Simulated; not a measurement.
# Sm2S2, PBE +U: a self-consistent calculation at fixed positions

Program: an electronic-structure code (development build), plane waves with its own PAW datasets. The cell matches entry 1537773 of the Crystallography Open Database, at 1.001 times its volume per atom.

## Input

Lengths are in Å, energies in eV and positions fractional. Keys for the starting density, mixing and convergence are left out.

```yaml
crystal:
  lattice:
    - [2.85089838, 2.85089838, 5.70179676]
    - [5.70179676, 2.85089838, 2.85089838]
    - [2.85089838, 5.70179676, 2.85089838]
  atoms:
    - { symbol: Sm, position: [0.25, 0.25, 0.25], spin: 5.0 }
    - { symbol: Sm, position: [0.75, 0.75, 0.75], spin: 5.0 }
    - { symbol: S, position: [0.0, 0.0, 0.0], spin: 0.0 }
    - { symbol: S, position: [0.5, 0.5, 0.5], spin: 0.0 }
kpoints:
  mp_grid: { grid: [5, 5, 5], shift: [0.0, 0.0, 0.0] }
magnetization:
  spin_polarized: true
scf:
  occupations: { method: gaussian, width: 0.0163 }
hamiltonian:
  pseudopotentials: { kind: paw }
  xc: pbe
  hubbard:
    projectors: atomic
    sites: [{ species: Sm, l: f, u: 7.1, j: 0.81 }]
basis:
  ecutwfc: 420
```

## Result

- Free energy: -18300.2195 eV per cell, -4575.0549 eV per atom (its zero depends on the PAW datasets)
- Energy extrapolated to zero smearing: -18300.2195 eV per cell
- Valence electrons: 44
- k-points at the start of the run: 19
- Spin: collinear
- Total spin moment of the cell: about 12.0 μB

Electrons near each atom are the smooth valence density's integral over a sphere (radii in Å: Sm 1.40, S 1.32). The spheres may overlap, only waves up to 11 Å⁻¹ are summed, and the values aren't ionic charges. The spin moments are the program's own, from other spheres that don't overlap.

| Atom | Electrons | Spin moment, μB |
|---|---|---|
| Sm 1 | 13.90 | 5.78 |
| Sm 2 | 13.90 | 5.78 |
| S 3 | 5.48 | -0.07 |
| S 4 | 5.48 | -0.07 |

Long-wave Fourier components of the smooth valence density, as its integral over the cell times exp(-iG·r), in electrons:

| h k l | d, Å | Re | Im |
|---|---|---|---|
| 1 0 1 | 3.292 | -13.0 | 0.00 |
| 2 2 2 | 3.292 | -13.0 | 0.00 |
| 1 1 0 | 3.292 | -13.0 | 0.00 |
| 0 1 1 | 3.292 | -13.0 | 0.00 |
| 1 1 2 | 2.851 | 21.9 | 0.00 |
| 1 2 1 | 2.851 | 21.9 | 0.00 |
| 2 1 1 | 2.851 | 21.9 | 0.00 |
| 0 1 -1 | 2.016 | 12.2 | 0.00 |
| 3 3 2 | 2.016 | 12.2 | 0.00 |
| 1 0 -1 | 2.016 | 12.2 | 0.00 |
| 1 -1 0 | 2.016 | 12.2 | 0.00 |
| 2 3 3 | 2.016 | 12.2 | 0.00 |
| 3 2 3 | 2.016 | 12.2 | 0.00 |
| 2 1 3 | 1.719 | -7.30 | 0.00 |

This state isn't known to be the ground state. An open f shell has many self-consistent states, and a run often ends in a higher one.
